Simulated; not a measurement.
# Ba4O12Na2Os2, r2SCAN: a self-consistent calculation at fixed positions

Program: an electronic-structure code (development build), plane waves with its own PAW datasets. The cell is a slab in vacuum. It was generated, and needn't be a real material.

## Input

Lengths are in Å, energies in eV and positions fractional. Keys for the starting density, mixing and convergence are left out.

```yaml
crystal:
  lattice:
    - [5.918707, 0.0, 0.0]
    - [3.262155, 5.028465, 0.0]
    - [0.0, 0.0, 26.99526618]
  atoms:
    - { symbol: Ba, position: [0.401294, 0.497775, 0.43497215] }
    - { symbol: Ba, position: [0.638069, 0.877689, 0.60684098] }
    - { symbol: Ba, position: [0.782789, 0.798492, 0.3510201] }
    - { symbol: Ba, position: [0.026099, 0.17823, 0.52098569] }
    - { symbol: O, position: [0.260492, 0.286314, 0.35431173] }
    - { symbol: O, position: [0.500538, 0.665505, 0.52317247] }
    - { symbol: O, position: [0.92141, 0.44934, 0.43075253] }
    - { symbol: O, position: [0.162416, 0.836615, 0.60101313] }
    - { symbol: O, position: [0.915732, 0.005583, 0.43228343] }
    - { symbol: O, position: [0.163457, 0.384191, 0.60103032] }
    - { symbol: O, position: [0.261224, 0.828382, 0.35506572] }
    - { symbol: O, position: [0.500009, 0.219827, 0.52418782] }
    - { symbol: O, position: [0.371103, 0.003788, 0.43030572] }
    - { symbol: O, position: [0.604122, 0.394069, 0.60225761] }
    - { symbol: O, position: [0.807838, 0.282035, 0.35542302] }
    - { symbol: O, position: [0.050746, 0.666669, 0.52457734] }
    - { symbol: Na, position: [0.702389, 0.837638, 0.47890333] }
    - { symbol: Na, position: [0.952836, 0.219626, 0.6489799] }
    - { symbol: Os, position: [0.080067, 0.153561, 0.39134172] }
    - { symbol: Os, position: [0.323857, 0.535924, 0.56377263] }
kpoints:
  mp_grid: { grid: [4, 4, 1], shift: [0.5, 0.5, 0.0] }
magnetization:
  spin_polarized: false
scf:
  occupations: { method: fermi_dirac }
hamiltonian:
  pseudopotentials: { kind: paw }
  xc: r2scan
basis:
  ecutwfc: 500
efield:
  axis: 3
  dipole_correction: true
```

## Result

- Free energy: -56460.9782 eV per cell, -2823.0489 eV per atom (its zero depends on the PAW datasets)
- Energy extrapolated to zero smearing: -56460.8366 eV per cell
- Valence electrons: 162
- k-points at the start of the run: 8
- Spin: not polarised

Electrons near each atom are the smooth valence density's integral over a sphere (radii in Å: Ba 1.40, O 0.95, Na 1.40, Os 1.40). The spheres may overlap, only waves up to 11 Å⁻¹ are summed, and the values aren't ionic charges.

| Atom | Electrons |
|---|---|
| Ba 1 | 7.37 |
| Ba 2 | 7.33 |
| Ba 3 | 7.31 |
| Ba 4 | 7.37 |
| O 5 | 5.67 |
| O 6 | 5.72 |
| O 7 | 5.79 |
| O 8 | 5.79 |
| O 9 | 5.71 |
| O 10 | 5.73 |
| O 11 | 5.68 |
| O 12 | 5.74 |
| O 13 | 5.83 |
| O 14 | 5.86 |
| O 15 | 5.88 |
| O 16 | 5.88 |
| Na 17 | 8.74 |
| Na 18 | 8.40 |
| Os 19 | 16.83 |
| Os 20 | 16.87 |

Long-wave Fourier components of the smooth valence density, as the integral over the cell of the density times exp(-iG·r), in electrons:

| h k l | d, Å | Re | Im |
|---|---|---|---|
| 0 0 1 | 26.995 | -133 | -10.6 |
| 0 0 2 | 13.498 | 64.1 | 10.7 |
| 0 0 3 | 8.998 | 3.95 | 0.75 |
| 0 0 4 | 6.749 | -38.0 | -14.4 |
| 0 0 5 | 5.399 | 33.0 | 19.2 |
| 1 1 0 | 5.233 | 8.09 | -8.07 |
| 1 1 1 | 5.138 | -15.5 | 9.70 |
| 1 1 -1 | 5.138 | 2.57 | -3.30 |
| 0 1 0 | 5.029 | -0.77 | -10.0 |
| 1 0 0 | 4.965 | 11.2 | -13.7 |
| 0 1 1 | 4.943 | 0.26 | -5.68 |
| 0 1 -1 | 4.943 | 5.03 | 16.3 |
| 1 0 1 | 4.883 | -5.75 | 5.36 |
| 1 0 -1 | 4.883 | -5.79 | 18.6 |

This state isn't known to be the ground state.
